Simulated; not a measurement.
# C2H4Cl2F2Pd, r2SCAN: a self-consistent calculation at fixed positions

Program: an electronic-structure code (development build), plane waves with its own PAW datasets. The cell is a crystal's, with a point defect. It was generated, and needn't be a real material.

## Input

Lengths are in Å, energies in eV and positions fractional. Keys for the starting density, mixing and convergence are left out.

```yaml
crystal:
  lattice:
    - [6.91555, 0.141299, -0.011321]
    - [0.086599, 4.440556, 0.005042]
    - [-1.610788, -0.026951, 4.867783]
  atoms:
    - { symbol: C, position: [0.19055, 0.869783, 0.360318] }
    - { symbol: C, position: [0.814042, 0.358479, 0.65021] }
    - { symbol: H, position: [0.150457, 0.627406, 0.294559] }
    - { symbol: H, position: [0.855273, 0.107129, 0.709928] }
    - { symbol: H, position: [0.268162, 0.900371, 0.566181] }
    - { symbol: H, position: [0.726351, 0.386903, 0.40728] }
    - { symbol: Cl, position: [0.37296, 0.983473, 0.182192] }
    - { symbol: Cl, position: [0.640479, 0.494305, 0.83174] }
    - { symbol: F, position: [0.017843, 0.041109, 0.259363] }
    - { symbol: F, position: [0.98006, 0.543393, 0.728387] }
    - { symbol: Pd, position: [0.257936, 0.420959, 0.683303] }
kpoints:
  mp_grid: { grid: [3, 4, 4], shift: [0.0, 0.0, 0.5] }
magnetization:
  spin_polarized: false
scf:
  occupations: { method: fermi_dirac }
  lower_state_search: "off"
hamiltonian:
  pseudopotentials: { kind: paw }
  xc: r2scan
total_charge: -2
basis:
  ecutwfc: 500
```

## Result

- Free energy: -11323.0630 eV per cell, -1029.3694 eV per atom (its zero depends on the PAW datasets)
- Energy extrapolated to zero smearing: -11323.0068 eV per cell
- Valence electrons: 60
- k-points at the start of the run: 24
- Spin: not polarised

Electrons near each atom are the smooth valence density's integral over a sphere (radii in Å: C 1.06, H 0.66, Cl 1.28, F 0.96, Pd 1.40). The spheres may overlap, only waves up to 11 Å⁻¹ are summed, and the values aren't ionic charges.

| Atom | Electrons |
|---|---|
| C 1 | 4.87 |
| C 2 | 4.57 |
| H 3 | 0.85 |
| H 4 | 0.81 |
| H 5 | 0.98 |
| H 6 | 0.77 |
| Cl 7 | 6.42 |
| Cl 8 | 6.49 |
| F 9 | 6.91 |
| F 10 | 6.91 |
| Pd 11 | 17.51 |

Long-wave Fourier components of the smooth valence density, as its integral over the cell times exp(-iG·r), in electrons:

| h k l | d, Å | Re | Im |
|---|---|---|---|
| 1 0 0 | 6.558 | 7.63 | -16.2 |
| 0 0 1 | 4.865 | -8.27 | 13.6 |
| 1 0 -1 | 4.677 | -5.92 | 6.90 |
| 0 1 0 | 4.438 | -12.7 | -6.74 |
| 1 1 0 | 3.743 | -0.43 | 0.60 |
| 1 -1 0 | 3.611 | 1.36 | 0.43 |
| 1 0 1 | 3.424 | -3.57 | 5.59 |
| 0 1 1 | 3.283 | 10.8 | -26.4 |
| 2 0 0 | 3.279 | -7.79 | 1.63 |
| 0 1 -1 | 3.275 | -2.06 | 31.2 |
| 1 1 -1 | 3.261 | 11.7 | 6.73 |
| 2 0 -1 | 3.233 | 7.83 | 11.1 |
| 1 -1 -1 | 3.179 | 8.60 | -3.73 |
| 1 1 1 | 2.740 | -10.6 | -14.9 |

This state isn't known to be the ground state.
